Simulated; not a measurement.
# Er2F2O2, r2SCAN +U with spin-orbit coupling: a self-consistent calculation at fixed positions

Program: an electronic-structure code (development build), plane waves with its own PAW datasets. The cell is a known structure type with other elements put in, then strained and with its atoms displaced. It was generated, and needn't be a real material.

## Input

Lengths are in Å, energies in eV and positions fractional. Keys for the starting density, mixing and convergence are left out.

```yaml
crystal:
  lattice:
    - [3.727148, 0.063306, -0.015552]
    - [-1.808749, 3.173357, 0.049131]
    - [-1.87109, 1.115874, 6.447809]
  atoms:
    - { symbol: Er, position: [0.281113, 0.824579, 0.727331], spin: 3, spin_axis: [0.99985, 0.01698, -0.00417] }
    - { symbol: Er, position: [0.831353, 0.296204, 0.290652], spin: 3, spin_axis: [0.99985, 0.01698, -0.00417] }
    - { symbol: F, position: [0.351263, 0.592439, 0.138097] }
    - { symbol: F, position: [0.62503, 0.412584, 0.886174] }
    - { symbol: O, position: [0.14466, 0.880335, 0.378209] }
    - { symbol: O, position: [0.891176, 0.149953, 0.617989] }
kpoints:
  mp_grid: { grid: [6, 6, 3], shift: [0.0, 0.5, 0.0] }
magnetization:
  noncollinear: true
  spin_orbit: true
scf:
  occupations: { method: fermi_dirac, width: 0.0249 }
hamiltonian:
  pseudopotentials: { kind: paw_fr }
  xc: r2scan
  hubbard:
    projectors: all-electron-ortho-atomic
    sites: [{ species: Er, l: f, u: 6.12, j: 0.52 }]
basis:
  ecutwfc: 500
```

## Result

- Free energy: -26926.0654 eV per cell, -4487.6776 eV per atom (its zero depends on the PAW datasets)
- Energy extrapolated to zero smearing: -26926.0654 eV per cell
- Valence electrons: 70
- k-points at the start of the run: 108
- Spin: spinor wavefunctions
- Total spin moment of the cell: about (5.9, 0.1, 0.0) μB

Electrons near each atom are the smooth valence density's integral over a sphere (radii in Å: Er 1.40, F 0.96, O 0.95). The spheres may overlap, only waves up to 11 Å⁻¹ are summed, and the values aren't ionic charges. The spin moments are the program's own, under a smooth weight round each atom that overlaps its neighbours', so an atom can show some of a neighbour's spin and they needn't add up to the total.

| Atom | Electrons | Spin moment (x, y, z), μB |
|---|---|---|
| Er 1 | 19.94 | 2.85, 0.05, -0.01 |
| Er 2 | 20.21 | 2.85, 0.05, -0.01 |
| F 3 | 6.81 | 0.07, 0.00, 0.00 |
| F 4 | 6.78 | 0.05, 0.00, 0.00 |
| O 5 | 5.85 | 0.12, 0.00, 0.00 |
| O 6 | 5.85 | 0.12, 0.00, 0.00 |

Eigenvalues of the Hubbard occupation matrices (spin and orbital together):

- Er 1 4f: 0.00 0.01 0.01 1.00 1.00 1.00 1.00 1.00 1.00 1.00 1.00 1.00 1.00 1.00
- Er 2 4f: 0.01 0.01 0.01 1.00 1.00 1.00 1.00 1.00 1.00 1.00 1.00 1.00 1.00 1.00

Long-wave Fourier components of the smooth valence density, as its integral over the cell times exp(-iG·r), in electrons:

| h k l | d, Å | Re | Im |
|---|---|---|---|
| 0 0 1 | 6.425 | -6.79 | -0.45 |
| 1 0 0 | 3.226 | 3.74 | -2.94 |
| 0 0 2 | 3.212 | -27.1 | 3.16 |
| 0 1 0 | 3.147 | -0.80 | -1.43 |
| 1 -1 -1 | 3.142 | -1.10 | -1.49 |
| 1 0 -1 | 3.091 | -27.4 | 8.71 |
| 0 1 1 | 3.063 | -28.4 | 12.4 |
| 1 -1 0 | 2.996 | -27.0 | -0.56 |
| 1 0 1 | 2.712 | 4.09 | -9.18 |
| 1 -1 -2 | 2.675 | 7.54 | 1.52 |
| 0 1 -1 | 2.637 | 5.60 | -7.74 |
| 0 1 2 | 2.495 | 6.39 | -4.08 |
| 1 0 -2 | 2.487 | 7.86 | 0.99 |
| 1 -1 1 | 2.426 | 13.5 | -0.14 |

This state isn't known to be the ground state. An open f shell has many self-consistent states, and a run often ends in a higher one.
